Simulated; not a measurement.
# Fe4B4, LDA +U with spin-orbit coupling: a self-consistent calculation at fixed positions

Program: an electronic-structure code (development build), plane waves with its own PAW datasets. The cell is strained, with displaced atoms. It was generated, and needn't be a real material.

## Input

Lengths are in Å, energies in eV and positions fractional. Keys for the starting density, mixing and convergence are left out.

```yaml
crystal:
  lattice:
    - [5.712777, -0.042926, 0.102977]
    - [-0.023002, 2.929157, -0.036373]
    - [0.07598, -0.050083, 4.086707]
  atoms:
    - { symbol: Fe, position: [0.183139, 0.144729, 0.135934], spin: 4, spin_axis: [0.01859, -0.01225, 0.99975] }
    - { symbol: Fe, position: [0.342841, 0.735735, 0.625527], spin: 4, spin_axis: [0.01859, -0.01225, 0.99975] }
    - { symbol: Fe, position: [0.677395, 0.230077, 0.333615], spin: 4, spin_axis: [0.01859, -0.01225, 0.99975] }
    - { symbol: Fe, position: [0.818237, 0.750285, 0.892088], spin: 4, spin_axis: [0.01859, -0.01225, 0.99975] }
    - { symbol: B, position: [0.039525, 0.219707, 0.637741] }
    - { symbol: B, position: [0.487629, 0.825701, 0.120049] }
    - { symbol: B, position: [0.544973, 0.267601, 0.892539] }
    - { symbol: B, position: [0.961559, 0.795255, 0.402387] }
kpoints:
  mp_grid: { grid: [3, 6, 5], shift: [0.5, 0.5, 0.5] }
magnetization:
  noncollinear: true
  spin_orbit: true
scf:
  occupations: { method: fermi_dirac }
hamiltonian:
  pseudopotentials: { kind: paw_fr }
  xc: lda
  hubbard:
    projectors: all-electron-ortho-atomic
    sites: [{ species: Fe, l: d, u_eff: 5.93 }]
basis:
  ecutwfc: 420
```

## Result

- Free energy: -18262.7404 eV per cell, -2282.8425 eV per atom (its zero depends on the PAW datasets)
- Energy extrapolated to zero smearing: -18262.7010 eV per cell
- Valence electrons: 76
- k-points at the start of the run: 90
- Spin: spinor wavefunctions
- Total spin moment of the cell: about (9.1, 1.8, 3.6) μB

Electrons near each atom are the smooth valence density's integral over a sphere (radii in Å: Fe 1.40, B 1.15). The spheres may overlap, only waves up to 11 Å⁻¹ are summed, and the values aren't ionic charges. The spin moments are the program's own, under a smooth weight round each atom that overlaps its neighbours', so an atom can show some of a neighbour's spin and they needn't add up to the total.

| Atom | Electrons | Spin moment (x, y, z), μB |
|---|---|---|
| Fe 1 | 16.34 | 2.32, 0.50, 0.77 |
| Fe 2 | 16.14 | 2.41, 0.48, 0.88 |
| Fe 3 | 16.60 | 2.17, 0.42, 0.98 |
| Fe 4 | 16.48 | 2.20, 0.44, 0.96 |
| B 5 | 3.26 | 0.08, 0.01, 0.03 |
| B 6 | 3.73 | 0.26, 0.05, 0.11 |
| B 7 | 3.49 | 0.16, 0.03, 0.07 |
| B 8 | 3.39 | 0.14, 0.03, 0.05 |

Eigenvalues of the Hubbard occupation matrices (spin and orbital together):

- Fe 1 3d: 0.13 0.17 0.23 0.62 0.84 0.88 0.93 0.95 0.97 0.98
- Fe 2 3d: 0.11 0.17 0.19 0.63 0.82 0.89 0.94 0.96 0.97 0.98
- Fe 3 3d: 0.14 0.22 0.27 0.63 0.81 0.86 0.92 0.94 0.97 0.98
- Fe 4 3d: 0.15 0.17 0.29 0.60 0.84 0.86 0.93 0.94 0.96 0.97

Long-wave Fourier components of the smooth valence density, as its integral over the cell times exp(-iG·r), in electrons:

| h k l | d, Å | Re | Im |
|---|---|---|---|
| 1 0 0 | 5.709 | -2.47 | 1.35 |
| 0 0 1 | 4.084 | 3.16 | -3.52 |
| 1 0 1 | 3.380 | 11.4 | 3.00 |
| 1 0 -1 | 3.266 | 8.34 | 3.41 |
| 0 1 0 | 2.928 | 8.63 | 2.27 |
| 2 0 0 | 2.855 | -21.2 | 1.02 |
| 1 -1 0 | 2.621 | 1.88 | -3.88 |
| 1 1 0 | 2.590 | 3.52 | -4.06 |
| 0 1 -1 | 2.408 | 29.1 | 7.00 |
| 2 0 1 | 2.381 | -25.9 | 1.51 |
| 0 1 1 | 2.353 | -21.0 | -6.27 |
| 2 0 -1 | 2.301 | 18.4 | -5.04 |
| 1 -1 1 | 2.245 | 15.0 | -5.87 |
| 1 1 -1 | 2.192 | -17.9 | 0.66 |

A later search on this cell and these settings reached a state 20 meV per atom lower, so the state above isn't the ground state.
